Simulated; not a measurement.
# Ho2Ir4, PBE +U: a self-consistent calculation at fixed positions

Program: an electronic-structure code (development build), plane waves with its own PAW datasets. The cell is strained, with displaced atoms. It was generated, and needn't be a real material.

## Input

Lengths are in Å, energies in eV and positions fractional. Keys for the starting density, mixing and convergence are left out.

```yaml
crystal:
  lattice:
    - [0.010608, 3.864949, 3.844248]
    - [3.815293, -0.036561, 3.891416]
    - [3.778951, 3.875775, -0.000219]
  atoms:
    - { symbol: Ho, position: [0.98053, 0.997593, 0.088133], spin: 4.0 }
    - { symbol: Ho, position: [0.226301, 0.264975, 0.238846], spin: 4.0 }
    - { symbol: Ir, position: [0.596582, 0.672229, 0.634232], spin: 1.0 }
    - { symbol: Ir, position: [0.091319, 0.690105, 0.608245], spin: 1.0 }
    - { symbol: Ir, position: [0.662959, 0.640144, 0.07091], spin: 1.0 }
    - { symbol: Ir, position: [0.593154, 0.157924, 0.654705], spin: 1.0 }
kpoints:
  mp_grid: { grid: [4, 4, 4], shift: [0.5, 0.0, 0.0] }
magnetization:
  spin_polarized: true
scf:
  occupations: { method: fermi_dirac, width: 0.0202 }
hamiltonian:
  pseudopotentials: { kind: paw }
  xc: pbe
  hubbard:
    projectors: all-electron-ortho-atomic
    sites:
      - { species: Ho, l: f, u_eff: 5.15 }
      - { species: Ir, l: d, u_eff: 1.23 }
basis:
  ecutwfc: 420
```

## Result

- Free energy: -70377.6878 eV per cell, -11729.6146 eV per atom (its zero depends on the PAW datasets)
- Energy extrapolated to zero smearing: -70377.6860 eV per cell
- Valence electrons: 110
- k-points at the start of the run: 32
- Spin: collinear
- Total spin moment of the cell: about 8.1 μB

Electrons near each atom are the smooth valence density's integral over a sphere (radii in Å: Ho 1.40, Ir 1.40). The spheres may overlap, only waves up to 11 Å⁻¹ are summed, and the values aren't ionic charges. The spin moments are the program's own, from other spheres that don't overlap.

| Atom | Electrons | Spin moment, μB |
|---|---|---|
| Ho 1 | 18.91 | 4.01 |
| Ho 2 | 18.81 | 4.02 |
| Ir 3 | 16.07 | -0.03 |
| Ir 4 | 16.18 | -0.03 |
| Ir 5 | 16.17 | -0.03 |
| Ir 6 | 16.04 | -0.03 |

Long-wave Fourier components of the smooth valence density, as its integral over the cell times exp(-iG·r), in electrons:

| h k l | d, Å | Re | Im |
|---|---|---|---|
| 0 1 0 | 4.490 | 2.85 | 6.83 |
| 1 1 1 | 4.435 | -6.43 | -7.88 |
| 0 0 1 | 4.434 | 0.64 | -1.93 |
| 1 0 0 | 4.418 | 1.32 | 4.52 |
| 1 0 1 | 3.888 | -4.48 | -10.6 |
| 1 1 0 | 3.868 | -3.06 | 1.79 |
| 0 1 1 | 3.792 | -8.25 | -7.55 |
| 0 1 -1 | 2.759 | 22.2 | 2.11 |
| 2 1 1 | 2.726 | 23.6 | -3.37 |
| 1 2 1 | 2.724 | 24.3 | -1.91 |
| 1 -1 0 | 2.724 | 25.7 | -1.75 |
| 1 1 2 | 2.706 | 19.1 | -11.9 |
| 1 0 -1 | 2.691 | 22.3 | 18.1 |
| 1 -1 1 | 2.353 | 26.3 | -21.0 |

This state isn't known to be the ground state. An open f shell has many self-consistent states, and a run often ends in a higher one.
